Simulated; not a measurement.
# GeCu2S4H, r2SCANh: a self-consistent calculation at fixed positions

Program: an electronic-structure code (development build), plane waves with its own PAW datasets. The cell is a known structure type with other elements put in, then strained and with its atoms displaced. It was generated, and needn't be a real material.

## Input

Lengths are in Å, energies in eV and positions fractional. Keys for the starting density, mixing and convergence are left out.

```yaml
crystal:
  lattice:
    - [-0.042792, 5.34405, -0.011233]
    - [5.320709, -0.042792, 0.013166]
    - [2.6263, 2.661429, -5.1053]
  atoms:
    - { symbol: Ge, position: [0.538325, 0.473039, 0.987696] }
    - { symbol: Cu, position: [0.246204, 0.743007, 0.481918] }
    - { symbol: Cu, position: [0.737183, 0.253803, 0.49038] }
    - { symbol: S, position: [0.405679, 0.416767, 0.700634] }
    - { symbol: S, position: [0.632525, 0.106384, 0.247033] }
    - { symbol: S, position: [0.852655, 0.817874, 0.782565] }
    - { symbol: S, position: [0.125192, 0.601201, 0.267332] }
    - { symbol: H, position: [0.991717, 0.990904, 0.00248] }
kpoints:
  mp_grid: { grid: [2, 2, 2], shift: [0, 0, 0] }
magnetization:
  spin_polarized: false
scf:
  occupations: { method: fermi_dirac, width: 0.0124 }
hamiltonian:
  pseudopotentials: { kind: paw }
  xc: r2scanh
basis:
  ecutwfc: 500
```

## Result

The hybrid ran on the mesh above. Its free energy and density were then corrected to a 4×4×4 mesh, by adding the change that an r2SCAN run showed between the two meshes.

- Free energy: -21201.6000 eV per cell, -2650.2000 eV per atom (its zero depends on the PAW datasets)
- Valence electrons: 77
- k-points at the start of the run: 8
- Spin: not polarised

Electrons near each atom are the smooth valence density's integral over a sphere (radii in Å: Ge 1.40, Cu 1.40, S 1.32, H 0.66). The spheres may overlap, only waves up to 11 Å⁻¹ are summed, and the values aren't ionic charges.

| Atom | Electrons |
|---|---|
| Ge 1 | 13.41 |
| Cu 2 | 19.06 |
| Cu 3 | 18.82 |
| S 4 | 5.45 |
| S 5 | 5.42 |
| S 6 | 5.56 |
| S 7 | 5.41 |
| H 8 | 0.37 |

Long-wave Fourier components of the smooth valence density, as its integral over the cell times exp(-iG·r), in electrons:

| h k l | d, Å | Re | Im |
|---|---|---|---|
| 0 0 1 | 5.106 | -22.3 | -2.32 |
| 1 0 1 | 4.743 | -10.3 | 2.72 |
| 0 1 0 | 4.728 | -13.9 | -0.21 |
| 1 0 0 | 4.726 | -12.3 | 3.90 |
| 0 1 1 | 4.709 | -8.39 | -3.17 |
| 1 -1 0 | 3.801 | -21.2 | -5.04 |
| 1 1 1 | 3.740 | -19.9 | -4.70 |
| 1 -1 1 | 3.058 | 40.0 | 10.9 |
| 1 -1 -1 | 3.039 | 37.0 | -16.4 |
| 1 1 0 | 3.018 | 38.5 | 11.0 |
| 1 1 2 | 3.017 | 39.2 | -2.78 |
| 1 0 2 | 2.876 | -8.87 | 2.35 |
| 0 1 -1 | 2.874 | -6.28 | 0.81 |
| 1 0 -1 | 2.866 | -5.50 | 4.48 |

This state isn't known to be the ground state.
